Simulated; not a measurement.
# ZnHg, PBEsol: a self-consistent calculation at fixed positions

Program: an electronic-structure code (development build), plane waves with its own PAW datasets. The cell is a known structure type with other elements put in, then strained and with its atoms displaced. It was generated, and needn't be a real material.

## Input

Lengths are in Å, energies in eV and positions fractional. Keys for the starting density, mixing and convergence are left out.

```yaml
crystal:
  lattice:
    - [3.331463, 0.011594, 0.003299]
    - [0.011594, 3.316458, 0.004228]
    - [0.003299, 0.004228, 3.36545]
  atoms:
    - { symbol: Zn, position: [0.490337, 0.461173, 0.486372] }
    - { symbol: Hg, position: [0.946691, 0.984545, 0.948449] }
kpoints:
  mp_grid: { grid: [5, 5, 5], shift: [0.0, 0.5, 0.0] }
magnetization:
  spin_polarized: false
scf:
  occupations: { method: fermi_dirac, width: 0.1168 }
  lower_state_search: "off"
hamiltonian:
  pseudopotentials: { kind: paw }
  xc: pbesol
basis:
  ecutwfc: 420
```

## Result

- Free energy: -16948.6371 eV per cell, -8474.3185 eV per atom (its zero depends on the PAW datasets)
- Energy extrapolated to zero smearing: -16948.6217 eV per cell
- Valence electrons: 32
- k-points at the start of the run: 63
- Spin: not polarised

Electrons near each atom are the smooth valence density's integral over a sphere (radii in Å: Zn 1.40, Hg 1.40). The spheres may overlap, only waves up to 11 Å⁻¹ are summed, and the values aren't ionic charges.

| Atom | Electrons |
|---|---|
| Zn 1 | 11.13 |
| Hg 2 | 18.65 |

Long-wave Fourier components of the smooth valence density, as its integral over the cell times exp(-iG·r), in electrons:

| h k l | d, Å | Re | Im |
|---|---|---|---|
| 0 0 1 | 3.365 | 4.03 | 3.58 |
| 1 0 0 | 3.331 | 3.92 | 3.92 |
| 0 1 0 | 3.316 | 4.84 | -0.84 |
| 1 0 1 | 2.370 | 14.9 | 7.05 |
| 1 0 -1 | 2.365 | 17.0 | -0.07 |
| 0 1 1 | 2.365 | 15.8 | 6.33 |
| 0 1 -1 | 2.359 | 16.6 | -1.05 |
| 1 1 0 | 2.359 | 15.7 | 6.25 |
| 1 -1 0 | 2.342 | 16.4 | 0.96 |
| 1 1 1 | 1.934 | -0.42 | 2.67 |
| 1 1 -1 | 1.929 | 1.20 | -0.56 |
| 1 -1 -1 | 1.923 | 1.27 | 1.02 |
| 1 -1 1 | 1.922 | -0.01 | 4.47 |
| 0 0 2 | 1.683 | 9.89 | 4.33 |

This state isn't known to be the ground state.
